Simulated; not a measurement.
# Sr4Cd2S4, PBE: a self-consistent calculation at fixed positions

Program: an electronic-structure code (development build), plane waves with its own PAW datasets. The cell is a known structure type with other elements put in, at an estimated volume. It was generated, and needn't be a real material.

## Input

Lengths are in Å, energies in eV and positions fractional. Keys for the starting density, mixing and convergence are left out.

```yaml
crystal:
  lattice:
    - [4.469583, 0.0, 0.0]
    - [2.234791, -8.497023, 0.0]
    - [0.0, 0.0, -7.628923]
  atoms:
    - { symbol: Sr, position: [0.29708, 0.40584, 0.39476] }
    - { symbol: Sr, position: [0.70292, 0.59416, 0.89476] }
    - { symbol: Sr, position: [0.46603, 0.06794, 0.73448] }
    - { symbol: Sr, position: [0.53397, 0.93206, 0.23448] }
    - { symbol: Cd, position: [0.09575, 0.8085, 0.57788] }
    - { symbol: Cd, position: [0.90425, 0.1915, 0.07788] }
    - { symbol: S, position: [0.06294, 0.87412, 0.94128] }
    - { symbol: S, position: [0.93706, 0.12588, 0.44128] }
    - { symbol: S, position: [0.32509, 0.34982, 0.98596] }
    - { symbol: S, position: [0.67491, 0.65018, 0.48596] }
kpoints:
  mp_grid: { grid: [4, 2, 3], shift: [0.5, 0.5, 0.5] }
magnetization:
  spin_polarized: false
scf:
  occupations: { method: fermi_dirac }
  lower_state_search: "off"
hamiltonian:
  pseudopotentials: { kind: paw }
  xc: pbe
basis:
  ecutwfc: 420
```

## Result

- Free energy: -34304.6191 eV per cell, -3430.4619 eV per atom (its zero depends on the PAW datasets)
- Energy extrapolated to zero smearing: -34304.5335 eV per cell
- Valence electrons: 104
- k-points at the start of the run: 8
- Spin: not polarised

Electrons near each atom are the smooth valence density's integral over a sphere (radii in Å: Sr 1.40, Cd 1.40, S 1.32). The spheres may overlap, only waves up to 11 Å⁻¹ are summed, and the values aren't ionic charges.

| Atom | Electrons |
|---|---|
| Sr 1 | 7.97 |
| Sr 2 | 7.97 |
| Sr 3 | 8.02 |
| Sr 4 | 8.02 |
| Cd 5 | 18.80 |
| Cd 6 | 18.80 |
| S 7 | 5.25 |
| S 8 | 5.25 |
| S 9 | 5.28 |
| S 10 | 5.28 |

Long-wave Fourier components of the smooth valence density, as its integral over the cell times exp(-iG·r), in electrons:

| h k l | d, Å | Re | Im |
|---|---|---|---|
| 0 1 0 | 8.497 | 16.3 | 0.00 |
| 0 1 1 | 5.677 | -16.3 | -23.3 |
| 0 1 -1 | 5.677 | 16.3 | -23.3 |
| 1 0 0 | 4.323 | 14.5 | 0.00 |
| 1 1 0 | 4.323 | 14.5 | 0.00 |
| 0 2 0 | 4.248 | -13.3 | 0.00 |
| 0 0 2 | 3.814 | 21.4 | -10.1 |
| 1 0 1 | 3.761 | 5.42 | 15.0 |
| 1 0 -1 | 3.761 | -5.42 | 15.0 |
| 1 1 1 | 3.761 | -5.42 | -15.0 |
| 1 1 -1 | 3.761 | 5.42 | -15.0 |
| 0 2 1 | 3.712 | 2.36 | -12.0 |
| 0 2 -1 | 3.712 | -2.36 | -12.0 |
| 1 2 0 | 3.509 | 1.97 | 0.00 |

This state isn't known to be the ground state.
